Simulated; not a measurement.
# ErKSe2, PBE +U with spin-orbit coupling: a self-consistent calculation at fixed positions

Program: an electronic-structure code (development build), plane waves with its own PAW datasets. The cell is a known structure type with other elements put in, then strained and with its atoms displaced. It was generated, and needn't be a real material.

## Input

Lengths are in Å, energies in eV and positions fractional. Keys for the starting density, mixing and convergence are left out.

```yaml
crystal:
  lattice:
    - [4.248613, 0.080342, 0.215133]
    - [-2.054729, 3.462045, -0.209836]
    - [-1.713855, 0.914659, 7.471214]
  atoms:
    - { symbol: Er, position: [0.509242, 0.511797, 0.496549], spin: 3, spin_axis: [-0.49009, -0.81876, -0.29907] }
    - { symbol: K, position: [0.008918, 0.994194, 0.005799] }
    - { symbol: Se, position: [0.247813, 0.768304, 0.709349] }
    - { symbol: Se, position: [0.770724, 0.240496, 0.280263] }
kpoints:
  mp_grid: { grid: [5, 5, 3], shift: [0.5, 0.5, 0.0] }
magnetization:
  noncollinear: true
  spin_orbit: true
scf:
  occupations: { method: gaussian, width: 0.0309 }
hamiltonian:
  pseudopotentials: { kind: paw_fr }
  xc: pbe
  hubbard:
    projectors: all-electron-ortho-atomic
    sites: [{ species: Er, l: f, u_eff: 5.58 }]
basis:
  ecutwfc: 420
```

## Result

- Free energy: -24583.6093 eV per cell, -6145.9023 eV per atom (its zero depends on the PAW datasets)
- Energy extrapolated to zero smearing: -24583.6093 eV per cell
- Valence electrons: 63
- k-points at the start of the run: 75
- Spin: spinor wavefunctions
- Total spin moment of the cell: about (1.0, 1.3, 2.1) μB

Electrons near each atom are the smooth valence density's integral over a sphere (radii in Å: Er 1.40, K 1.40, Se 1.40). The spheres may overlap, only waves up to 11 Å⁻¹ are summed, and the values aren't ionic charges. The spin moments are the program's own, under a smooth weight round each atom that overlaps its neighbours', so an atom can show some of a neighbour's spin and they needn't add up to the total.

| Atom | Electrons | Spin moment (x, y, z), μB |
|---|---|---|
| Er 1 | 19.73 | 0.99, 1.27, 2.02 |
| K 2 | 7.89 | 0.00, 0.00, 0.00 |
| Se 3 | 15.13 | 0.00, 0.00, 0.00 |
| Se 4 | 15.13 | 0.00, 0.00, 0.00 |

Eigenvalues of the Hubbard occupation matrices (spin and orbital together):

- Er 1 4f: 0.00 0.01 0.03 1.00 1.00 1.00 1.00 1.00 1.00 1.00 1.00 1.00 1.00 1.00

Long-wave Fourier components of the smooth valence density, as its integral over the cell times exp(-iG·r), in electrons:

| h k l | d, Å | Re | Im |
|---|---|---|---|
| 0 0 1 | 7.573 | -18.8 | -0.94 |
| 0 0 2 | 3.787 | -0.25 | -1.21 |
| 1 0 0 | 3.676 | -8.35 | 0.50 |
| 1 -1 0 | 3.509 | -2.38 | 0.45 |
| 0 1 0 | 3.487 | -7.76 | 1.31 |
| 1 0 -1 | 3.451 | -2.30 | 0.79 |
| 1 -1 -1 | 3.448 | -8.32 | -0.34 |
| 0 1 1 | 3.286 | -2.35 | -0.91 |
| 1 0 1 | 3.180 | 42.0 | -1.59 |
| 0 1 -1 | 3.060 | 40.7 | -2.29 |
| 1 -1 1 | 2.972 | -1.14 | -1.17 |
| 1 -1 -2 | 2.864 | 38.9 | -2.43 |
| 1 0 -2 | 2.786 | -1.29 | 0.51 |
| 0 1 2 | 2.693 | -1.65 | 0.52 |

This state isn't known to be the ground state. An open f shell has many self-consistent states, and a run often ends in a higher one.
